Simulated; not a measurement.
# AuO6La3, LDA with spin-orbit coupling: a self-consistent calculation at fixed positions

Program: an electronic-structure code (development build), plane waves with its own PAW datasets. The cell is a known structure type with other elements put in, at an estimated volume. It was generated, and needn't be a real material.

## Input

Lengths are in Å, energies in eV and positions fractional. Keys for the starting density, mixing and convergence are left out.

```yaml
crystal:
  lattice:
    - [3.802484, 0.0, 0.0]
    - [-0.082412, 5.744249, 0.0]
    - [-1.621218, -0.140655, 7.030393]
  atoms:
    - { symbol: Au, position: [0.0, 0.0, 0.0] }
    - { symbol: O, position: [0.13, 0.797, 0.793] }
    - { symbol: O, position: [0.87, 0.203, 0.207] }
    - { symbol: O, position: [0.162, 0.303, 0.885] }
    - { symbol: O, position: [0.838, 0.697, 0.115] }
    - { symbol: La, position: [0.0, 0.0, 0.5] }
    - { symbol: La, position: [0.3886, 0.4763, 0.2362] }
    - { symbol: La, position: [0.6114, 0.5237, 0.7638] }
    - { symbol: O, position: [0.484, 0.741, 0.478] }
    - { symbol: O, position: [0.516, 0.259, 0.522] }
kpoints:
  mp_grid: { grid: [5, 3, 3], shift: [0.0, 0.5, 0.0] }
magnetization:
  noncollinear: true
  spin_orbit: true
scf:
  occupations: { method: fermi_dirac, width: 0.13 }
hamiltonian:
  pseudopotentials: { kind: paw_fr }
  xc: lda
basis:
  ecutwfc: 420
```

## Result

- Free energy: -34488.5688 eV per cell, -3448.8569 eV per atom (its zero depends on the PAW datasets)
- Energy extrapolated to zero smearing: -34488.5678 eV per cell
- Valence electrons: 88
- k-points at the start of the run: 23
- Spin: spinor wavefunctions, with every site's spin moment under 0.01 μB

Electrons near each atom are the smooth valence density's integral over a sphere (radii in Å: Au 1.40, O 0.95, La 1.40). The spheres may overlap, only waves up to 11 Å⁻¹ are summed, and the values aren't ionic charges.

| Atom | Electrons |
|---|---|
| Au 1 | 18.02 |
| O 2 | 5.65 |
| O 3 | 5.65 |
| O 4 | 5.60 |
| O 5 | 5.60 |
| La 6 | 8.32 |
| La 7 | 8.35 |
| La 8 | 8.35 |
| O 9 | 5.70 |
| O 10 | 5.70 |

Long-wave Fourier components of the smooth valence density, as its integral over the cell times exp(-iG·r), in electrons:

| h k l | d, Å | Re | Im |
|---|---|---|---|
| 0 0 1 | 7.030 | 10.1 | 0.00 |
| 0 1 0 | 5.743 | 7.47 | 0.00 |
| 0 1 -1 | 4.492 | 9.51 | 0.00 |
| 0 1 1 | 4.405 | 2.19 | 0.00 |
| 1 0 0 | 3.705 | 12.4 | 0.00 |
| 1 0 -1 | 3.632 | 17.4 | 0.00 |
| 0 0 2 | 3.515 | 10.4 | 0.00 |
| 1 -1 0 | 3.140 | 24.6 | 0.00 |
| 1 1 0 | 3.087 | 22.4 | 0.00 |
| 1 -1 -1 | 3.080 | 2.83 | 0.00 |
| 1 1 -1 | 3.059 | -0.51 | 0.00 |
| 0 1 -2 | 3.025 | 19.4 | 0.00 |
| 1 0 1 | 3.010 | 27.0 | 0.00 |
| 0 1 2 | 2.972 | 21.6 | 0.00 |

This state isn't known to be the ground state.
